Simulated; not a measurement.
# Rh3LaB, HSE06: a self-consistent calculation at fixed positions

Program: an electronic-structure code (development build), plane waves with its own PAW datasets. The cell matches entry 1511210 of the Crystallography Open Database, at 0.999 times its volume per atom.

## Input

Lengths are in Å, energies in eV and positions fractional. Keys for the starting density, mixing and convergence are left out.

```yaml
crystal:
  lattice:
    - [4.254152, 0.0, 0.0]
    - [0.0, 4.254152, 0.0]
    - [0.0, 0.0, 4.254152]
  atoms:
    - { symbol: Rh, position: [0.0, 0.5, 0.5], spin: 1.0 }
    - { symbol: Rh, position: [0.5, 0.0, 0.5], spin: 1.0 }
    - { symbol: Rh, position: [0.5, 0.5, 0.0], spin: 1.0 }
    - { symbol: La, position: [0.0, 0.0, 0.0] }
    - { symbol: B, position: [0.5, 0.5, 0.5] }
kpoints:
  mp_grid: { grid: [4, 4, 4], shift: [0, 0, 0] }
magnetization:
  spin_polarized: true
scf:
  occupations: { method: fermi_dirac }
hamiltonian:
  pseudopotentials: { kind: paw }
  xc: hse06
basis:
  ecutwfc: 420
```

## Result

- Free energy: -25629.0616 eV per cell, -5125.8123 eV per atom (its zero depends on the PAW datasets)
- Energy extrapolated to zero smearing: -25629.0413 eV per cell
- Valence electrons: 65
- k-points at the start of the run: 10
- Spin: collinear
- Total spin moment of the cell: about 0.8 μB

Electrons near each atom are the smooth valence density's integral over a sphere (radii in Å: Rh 1.40, La 1.40, B 1.15). The spheres may overlap, only waves up to 11 Å⁻¹ are summed, and the values aren't ionic charges. The spin moments are the program's own, from other spheres that don't overlap.

| Atom | Electrons | Spin moment, μB |
|---|---|---|
| Rh 1 | 16.47 | 0.33 |
| Rh 2 | 16.47 | 0.33 |
| Rh 3 | 16.47 | 0.33 |
| La 4 | 8.32 | -0.06 |
| B 5 | 3.24 | -0.06 |

Long-wave Fourier components of the smooth valence density, as its integral over the cell times exp(-iG·r), in electrons:

| h k l | d, Å | Re | Im |
|---|---|---|---|
| 0 0 1 | 4.254 | -8.99 | 0.00 |
| 0 1 0 | 4.254 | -8.99 | 0.00 |
| 1 0 0 | 4.254 | -8.99 | 0.00 |
| 0 1 1 | 3.008 | -5.47 | 0.00 |
| 0 1 -1 | 3.008 | -5.47 | 0.00 |
| 1 0 1 | 3.008 | -5.47 | 0.00 |
| 1 0 -1 | 3.008 | -5.47 | 0.00 |
| 1 1 0 | 3.008 | -5.47 | 0.00 |
| 1 -1 0 | 3.008 | -5.47 | 0.00 |
| 1 1 1 | 2.456 | 28.1 | 0.00 |
| 1 1 -1 | 2.456 | 28.1 | 0.00 |
| 1 -1 1 | 2.456 | 28.1 | 0.00 |
| 1 -1 -1 | 2.456 | 28.1 | 0.00 |
| 0 0 2 | 2.127 | 24.2 | 0.00 |

This state isn't known to be the ground state.
